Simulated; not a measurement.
# Sn4In4Ba2, PBE: a self-consistent calculation at fixed positions

Program: an electronic-structure code (development build), plane waves with its own PAW datasets. The cell is a known structure type with other elements put in, then strained and with its atoms displaced. It was generated, and needn't be a real material.

## Input

Lengths are in Å, energies in eV and positions fractional. Keys for the starting density, mixing and convergence are left out.

```yaml
crystal:
  lattice:
    - [5.058137, 0.063176, 0.120064]
    - [0.063176, 4.987488, 0.000204]
    - [0.290049, 0.000494, 12.445559]
  atoms:
    - { symbol: Sn, position: [0.998757, 0.514944, 0.872486] }
    - { symbol: Sn, position: [0.467284, 0.017482, 0.137394] }
    - { symbol: In, position: [0.006622, 0.487131, 0.6178] }
    - { symbol: In, position: [0.49553, 0.963059, 0.371892] }
    - { symbol: Ba, position: [0.000229, 0.516102, 0.243342] }
    - { symbol: Ba, position: [0.516044, 0.99981, 0.75109] }
    - { symbol: Sn, position: [0.981473, 0.013412, 0.499204] }
    - { symbol: Sn, position: [0.475175, 0.510917, 0.497668] }
    - { symbol: In, position: [0.996786, 0.969519, 0.000108] }
    - { symbol: In, position: [0.503922, 0.467565, 0.995386] }
kpoints:
  mp_grid: { grid: [4, 4, 2], shift: [0.0, 0.5, 0.5] }
magnetization:
  spin_polarized: false
scf:
  occupations: { method: fermi_dirac }
  lower_state_search: "off"
hamiltonian:
  pseudopotentials: { kind: paw }
  xc: pbe
basis:
  ecutwfc: 420
```

## Result

- Free energy: -58390.0035 eV per cell, -5839.0004 eV per atom (its zero depends on the PAW datasets)
- Energy extrapolated to zero smearing: -58389.9100 eV per cell
- Valence electrons: 128
- k-points at the start of the run: 16
- Spin: not polarised

Electrons near each atom are the smooth valence density's integral over a sphere (radii in Å: Sn 1.40, In 1.40, Ba 1.40). The spheres may overlap, only waves up to 11 Å⁻¹ are summed, and the values aren't ionic charges.

| Atom | Electrons |
|---|---|
| Sn 1 | 12.29 |
| Sn 2 | 12.28 |
| In 3 | 11.55 |
| In 4 | 11.54 |
| Ba 5 | 7.34 |
| Ba 6 | 7.33 |
| Sn 7 | 12.25 |
| Sn 8 | 12.28 |
| In 9 | 11.47 |
| In 10 | 11.47 |

Long-wave Fourier components of the smooth valence density, as its integral over the cell times exp(-iG·r), in electrons:

| h k l | d, Å | Re | Im |
|---|---|---|---|
| 0 0 1 | 12.435 | -1.25 | -1.05 |
| 0 0 2 | 6.218 | 30.1 | 0.75 |
| 1 0 0 | 5.053 | 0.34 | -2.27 |
| 0 1 0 | 4.986 | -0.24 | 1.73 |
| 1 0 1 | 4.760 | -2.01 | 17.9 |
| 0 1 -1 | 4.629 | -1.31 | 17.1 |
| 0 1 1 | 4.627 | 1.20 | -19.1 |
| 1 0 -1 | 4.606 | 2.67 | -17.9 |
| 0 0 3 | 4.145 | -5.75 | 2.95 |
| 1 0 2 | 4.015 | 0.25 | -0.25 |
| 0 1 -2 | 3.891 | 2.29 | 1.00 |
| 0 1 2 | 3.888 | -7.07 | -2.57 |
| 1 0 -2 | 3.834 | 4.55 | -0.15 |
| 1 1 0 | 3.595 | -8.90 | 2.76 |

This state isn't known to be the ground state.
